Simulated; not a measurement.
# P6Na6, r2SCAN: a self-consistent calculation at fixed positions

Program: an electronic-structure code (development build), plane waves with its own PAW datasets. The cell is a slab in vacuum. It was generated, and needn't be a real material.

## Input

Lengths are in Å, energies in eV and positions fractional. Keys for the starting density, mixing and convergence are left out.

```yaml
crystal:
  lattice:
    - [7.457693, 0.0, 0.0]
    - [3.86061, -6.305018, 0.0]
    - [0.0, 0.0, 15.54385]
  atoms:
    - { symbol: P, position: [0.321055, 0.351949, 0.040439] }
    - { symbol: P, position: [0.296932, 0.345456, 0.26241] }
    - { symbol: P, position: [0.677849, 0.672057, 0.036563] }
    - { symbol: P, position: [0.638571, 0.653879, 0.265321] }
    - { symbol: P, position: [0.998302, 0.983643, 0.074048] }
    - { symbol: P, position: [0.95368, 0.026674, 0.229427] }
    - { symbol: Na, position: [0.655478, 0.299883, 0.332818] }
    - { symbol: Na, position: [0.952015, 0.714666, 0.34542] }
    - { symbol: Na, position: [0.24978, 0.010577, 0.328742] }
    - { symbol: Na, position: [0.333035, 0.661762, 0.14675] }
    - { symbol: Na, position: [0.989074, 0.364392, 0.146091] }
    - { symbol: Na, position: [0.639406, 0.98626, 0.144971] }
kpoints:
  mp_grid: { grid: [3, 3, 1], shift: [0.0, 0.0, 0.0] }
magnetization:
  spin_polarized: false
scf:
  occupations: { method: fermi_dirac }
  lower_state_search: "off"
hamiltonian:
  pseudopotentials: { kind: paw }
  xc: r2scan
basis:
  ecutwfc: 500
```

## Result

- Free energy: -13479.5083 eV per cell, -1123.2924 eV per atom (its zero depends on the PAW datasets)
- Energy extrapolated to zero smearing: -13479.2831 eV per cell
- Valence electrons: 84
- k-points at the start of the run: 5
- Spin: not polarised

Electrons near each atom are the smooth valence density's integral over a sphere (radii in Å: P 1.39, Na 1.40). The spheres may overlap, only waves up to 11 Å⁻¹ are summed, and the values aren't ionic charges.

| Atom | Electrons |
|---|---|
| P 1 | 3.82 |
| P 2 | 4.09 |
| P 3 | 3.84 |
| P 4 | 4.10 |
| P 5 | 3.99 |
| P 6 | 4.28 |
| Na 7 | 8.34 |
| Na 8 | 8.23 |
| Na 9 | 8.29 |
| Na 10 | 8.34 |
| Na 11 | 8.32 |
| Na 12 | 8.32 |

Long-wave Fourier components of the smooth valence density, as its integral over the cell times exp(-iG·r), in electrons:

| h k l | d, Å | Re | Im |
|---|---|---|---|
| 0 0 1 | 15.544 | 16.4 | -62.8 |
| 0 0 2 | 7.772 | -21.6 | -9.39 |
| 1 1 0 | 6.478 | 0.68 | 1.17 |
| 1 0 0 | 6.360 | 2.46 | 1.18 |
| 0 1 0 | 6.305 | 1.14 | 1.21 |
| 1 1 1 | 5.979 | -2.21 | -2.57 |
| 1 1 -1 | 5.979 | -2.89 | 1.42 |
| 1 0 1 | 5.886 | -0.98 | -3.11 |
| 1 0 -1 | 5.886 | -2.41 | 1.71 |
| 0 1 1 | 5.843 | -1.95 | -1.12 |
| 0 1 -1 | 5.843 | -2.12 | 3.19 |
| 0 0 3 | 5.181 | 8.28 | -7.22 |
| 1 1 2 | 4.976 | -4.14 | 3.67 |
| 1 1 -2 | 4.976 | -2.00 | -0.74 |

This state isn't known to be the ground state.
